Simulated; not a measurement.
# Fe2Nb2O8, PBE +U: a self-consistent calculation at fixed positions

Program: an electronic-structure code (development build), plane waves with its own PAW datasets. The cell is strained, with displaced atoms. It was generated, and needn't be a real material.

## Input

Lengths are in Å, energies in eV and positions fractional. Keys for the starting density, mixing and convergence are left out.

```yaml
crystal:
  lattice:
    - [4.995068, -0.008225, 0.032805]
    - [-0.009238, 5.52473, -0.058163]
    - [0.025609, -0.048093, 4.658716]
  atoms:
    - { symbol: Fe, position: [0.250547, 0.672096, 0.48543] }
    - { symbol: Fe, position: [0.75775, 0.337567, 0.482983] }
    - { symbol: Nb, position: [0.258388, 0.182009, 0.008593] }
    - { symbol: Nb, position: [0.751952, 0.819036, 0.996911] }
    - { symbol: O, position: [0.91663, 0.103148, 0.764282] }
    - { symbol: O, position: [0.574626, 0.123057, 0.249359] }
    - { symbol: O, position: [0.07932, 0.8833, 0.238591] }
    - { symbol: O, position: [0.42887, 0.885944, 0.758699] }
    - { symbol: O, position: [0.410183, 0.376533, 0.757958] }
    - { symbol: O, position: [0.086129, 0.3733, 0.258161] }
    - { symbol: O, position: [0.57438, 0.610743, 0.264703] }
    - { symbol: O, position: [0.91682, 0.628166, 0.739678] }
kpoints:
  mp_grid: { grid: [4, 3, 4], shift: [0.5, 0.5, 0.5] }
magnetization:
  spin_polarized: true
scf:
  occupations: { method: fermi_dirac }
hamiltonian:
  pseudopotentials: { kind: paw }
  xc: pbe
  hubbard:
    projectors: all-electron-ortho-atomic
    sites: [{ species: Fe, l: d, u_eff: 4.49 }]
basis:
  ecutwfc: 420
```

## Result

- Free energy: -22605.2971 eV per cell, -1883.7748 eV per atom (its zero depends on the PAW datasets)
- Energy extrapolated to zero smearing: -22605.2971 eV per cell
- Valence electrons: 106
- k-points at the start of the run: 24
- Spin: collinear
- Total spin moment of the cell: about 0.0 μB

Electrons near each atom are the smooth valence density's integral over a sphere (radii in Å: Fe 1.40, Nb 1.40, O 0.95). The spheres may overlap, only waves up to 11 Å⁻¹ are summed, and the values aren't ionic charges. The spin moments are the program's own, from other spheres that don't overlap.

| Atom | Electrons | Spin moment, μB |
|---|---|---|
| Fe 1 | 15.85 | 3.80 |
| Fe 2 | 15.79 | -3.78 |
| Nb 3 | 12.55 | -0.01 |
| Nb 4 | 12.22 | 0.01 |
| O 5 | 5.73 | -0.09 |
| O 6 | 5.80 | -0.12 |
| O 7 | 5.78 | 0.12 |
| O 8 | 5.76 | 0.10 |
| O 9 | 5.82 | -0.01 |
| O 10 | 5.89 | -0.03 |
| O 11 | 5.80 | 0.02 |
| O 12 | 5.84 | 0.01 |

Long-wave Fourier components of the smooth valence density, as its integral over the cell times exp(-iG·r), in electrons:

| h k l | d, Å | Re | Im |
|---|---|---|---|
| 0 1 0 | 5.524 | -4.49 | 0.22 |
| 1 0 0 | 4.995 | -0.15 | -0.34 |
| 0 0 1 | 4.658 | -7.46 | -2.93 |
| 1 -1 0 | 3.711 | -5.68 | -0.68 |
| 1 1 0 | 3.699 | 6.03 | 0.45 |
| 0 1 -1 | 3.598 | 21.4 | -2.66 |
| 0 1 1 | 3.525 | 18.1 | 1.04 |
| 1 0 1 | 3.427 | -1.66 | -0.27 |
| 1 0 -1 | 3.386 | 0.27 | -0.52 |
| 1 -1 1 | 2.935 | 30.2 | 1.69 |
| 1 1 -1 | 2.904 | -28.0 | 4.47 |
| 1 1 1 | 2.890 | -30.4 | -0.73 |
| 1 -1 -1 | 2.870 | 30.7 | -2.12 |
| 0 2 0 | 2.762 | -15.9 | 0.86 |

This state isn't known to be the ground state.
